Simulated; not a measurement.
# O8C4H4, a composed functional: a self-consistent calculation at fixed positions

Program: an electronic-structure code (development build), plane waves with its own PAW datasets. The cell is strained, with displaced atoms. It was generated, and needn't be a real material.

## Input

Lengths are in Å, energies in eV and positions fractional. Keys for the starting density, mixing and convergence are left out.

```yaml
crystal:
  lattice:
    - [5.24214, -0.001239, -0.00132]
    - [-0.001383, 5.852945, -0.000936]
    - [-2.347578, -0.000209, 4.773117]
  atoms:
    - { symbol: O, position: [0.304213, 0.606424, 0.188346] }
    - { symbol: O, position: [0.663136, 0.087357, 0.316116] }
    - { symbol: O, position: [0.670643, 0.379946, 0.809376] }
    - { symbol: O, position: [0.315687, 0.90354, 0.687255] }
    - { symbol: O, position: [0.16733, 0.389822, 0.807306] }
    - { symbol: O, position: [0.832141, 0.884832, 0.686705] }
    - { symbol: O, position: [0.839835, 0.610718, 0.201898] }
    - { symbol: O, position: [0.167573, 0.094751, 0.308925] }
    - { symbol: C, position: [0.346038, 0.51221, 0.991777] }
    - { symbol: C, position: [0.627058, 0.020411, 0.50573] }
    - { symbol: C, position: [0.665589, 0.50624, 0.006117] }
    - { symbol: C, position: [0.353047, 0.99149, 0.50289] }
    - { symbol: H, position: [0.016207, 0.408005, 0.806386] }
    - { symbol: H, position: [0.002371, 0.886658, 0.695524] }
    - { symbol: H, position: [0.009464, 0.61224, 0.200764] }
    - { symbol: H, position: [0.011561, 0.10402, 0.299563] }
kpoints:
  mp_grid: { grid: [4, 3, 4], shift: [0.0, 0.0, 0.0] }
magnetization:
  spin_polarized: false
scf:
  occupations: { method: gaussian, width: 0.0528 }
  lower_state_search: "off"
hamiltonian:
  pseudopotentials: { kind: paw }
  xc: { exchange: pbe, correlation: pbe }
basis:
  ecutwfc: 420
```

## Result

- Free energy: -5597.6034 eV per cell, -349.8502 eV per atom (its zero depends on the PAW datasets)
- Energy extrapolated to zero smearing: -5597.6034 eV per cell
- Valence electrons: 68
- k-points at the start of the run: 26
- Spin: not polarised

Electrons near each atom are the smooth valence density's integral over a sphere (radii in Å: O 0.95, C 1.06, H 0.66). The spheres may overlap, only waves up to 11 Å⁻¹ are summed, and the values aren't ionic charges.

| Atom | Electrons |
|---|---|
| O 1 | 5.90 |
| O 2 | 6.07 |
| O 3 | 5.87 |
| O 4 | 6.05 |
| O 5 | 6.33 |
| O 6 | 6.15 |
| O 7 | 6.29 |
| O 8 | 6.38 |
| C 9 | 5.46 |
| C 10 | 5.83 |
| C 11 | 5.59 |
| C 12 | 6.19 |
| H 13 | 1.63 |
| H 14 | 1.34 |
| H 15 | 1.29 |
| H 16 | 1.61 |

Long-wave Fourier components of the smooth valence density, as its integral over the cell times exp(-iG·r), in electrons:

| h k l | d, Å | Re | Im |
|---|---|---|---|
| 0 1 0 | 5.853 | 1.13 | 0.75 |
| 0 0 1 | 4.772 | -0.76 | 0.17 |
| 1 0 0 | 4.703 | -2.92 | -1.07 |
| 1 0 -1 | 4.483 | 1.00 | 0.31 |
| 0 1 -1 | 3.699 | -23.3 | 0.05 |
| 0 1 1 | 3.698 | -20.7 | -0.28 |
| 1 -1 0 | 3.667 | -1.64 | -1.37 |
| 1 1 0 | 3.665 | -1.15 | 1.11 |
| 1 -1 -1 | 3.559 | 4.55 | 0.31 |
| 1 1 -1 | 3.558 | 4.96 | -0.59 |
| 0 2 0 | 2.926 | 17.2 | -0.18 |
| 1 0 1 | 2.790 | 0.41 | -0.65 |
| 1 0 -2 | 2.652 | -6.10 | 1.03 |
| 2 0 -1 | 2.617 | -0.35 | 0.15 |

This state isn't known to be the ground state.
